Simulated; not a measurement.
# Sn6Ru6Mg, PBE: a self-consistent calculation at fixed positions

Program: an electronic-structure code (development build), plane waves with its own PAW datasets. The cell is a slab in vacuum. It was generated, and needn't be a real material.

## Input

Lengths are in Å, energies in eV and positions fractional. Keys for the starting density, mixing and convergence are left out.

```yaml
crystal:
  lattice:
    - [8.540669, 0.0, 0.0]
    - [-0.055016, -5.708079, 0.0]
    - [0.0, 0.0, 21.10978493]
  atoms:
    - { symbol: Sn, position: [0.981694, 0.300855, 0.55956096] }
    - { symbol: Sn, position: [0.997418, 0.290908, 0.40294711] }
    - { symbol: Ru, position: [0.234909, 0.284001, 0.48028354] }
    - { symbol: Ru, position: [0.227641, 0.55321, 0.59708506] }
    - { symbol: Ru, position: [0.226672, 0.051736, 0.59734313] }
    - { symbol: Ru, position: [0.729508, 0.552555, 0.59352916] }
    - { symbol: Ru, position: [0.73713, 0.298259, 0.4816309] }
    - { symbol: Ru, position: [0.726221, 0.045925, 0.5932382] }
    - { symbol: Sn, position: [0.331188, 0.796687, 0.47939165] }
    - { symbol: Sn, position: [0.657781, 0.791216, 0.48137941] }
    - { symbol: Mg, position: [0.991572, 0.798242, 0.48113085] }
    - { symbol: Sn, position: [0.481227, 0.291682, 0.55770698] }
    - { symbol: Sn, position: [0.494408, 0.292881, 0.40265687] }
kpoints:
  mp_grid: { grid: [2, 3, 1], shift: [0.0, 0.0, 0.0] }
magnetization:
  spin_polarized: false
scf:
  occupations: { method: fermi_dirac }
  lower_state_search: "off"
hamiltonian:
  pseudopotentials: { kind: paw }
  xc: pbe
efield:
  axis: 3
  dipole_correction: true
basis:
  ecutwfc: 420
```

## Result

- Free energy: -73330.3399 eV per cell, -5640.7954 eV per atom (its zero depends on the PAW datasets)
- Energy extrapolated to zero smearing: -73330.0796 eV per cell
- Valence electrons: 190
- k-points at the start of the run: 4
- Spin: not polarised

Electrons near each atom are the smooth valence density's integral over a sphere (radii in Å: Sn 1.40, Ru 1.40, Mg 1.40). The spheres may overlap, only waves up to 11 Å⁻¹ are summed, and the values aren't ionic charges.

| Atom | Electrons |
|---|---|
| Sn 1 | 12.48 |
| Sn 2 | 12.19 |
| Ru 3 | 15.11 |
| Ru 4 | 14.86 |
| Ru 5 | 14.89 |
| Ru 6 | 14.93 |
| Ru 7 | 15.13 |
| Ru 8 | 14.94 |
| Sn 9 | 12.21 |
| Sn 10 | 12.28 |
| Mg 11 | 8.74 |
| Sn 12 | 12.45 |
| Sn 13 | 12.15 |

Long-wave Fourier components of the smooth valence density, as its integral over the cell times exp(-iG·r), in electrons:

| h k l | d, Å | Re | Im |
|---|---|---|---|
| 0 0 1 | 21.110 | -169 | 21.5 |
| 0 0 2 | 10.555 | 116 | -33.9 |
| 1 0 0 | 8.540 | -3.64 | -0.21 |
| 1 0 1 | 7.917 | 3.83 | 0.51 |
| 1 0 -1 | 7.917 | 3.47 | -1.04 |
| 0 0 3 | 7.037 | -50.8 | 32.4 |
| 1 0 2 | 6.639 | -3.43 | 0.03 |
| 1 0 -2 | 6.639 | -3.85 | 2.62 |
| 0 1 0 | 5.708 | -10.7 | -40.3 |
| 0 1 1 | 5.510 | 4.47 | 35.3 |
| 0 1 -1 | 5.510 | 13.6 | 33.5 |
| 1 0 3 | 5.431 | 2.19 | -0.79 |
| 1 0 -3 | 5.431 | 4.78 | -3.62 |
| 0 0 4 | 5.277 | -2.87 | -17.7 |

This state isn't known to be the ground state.
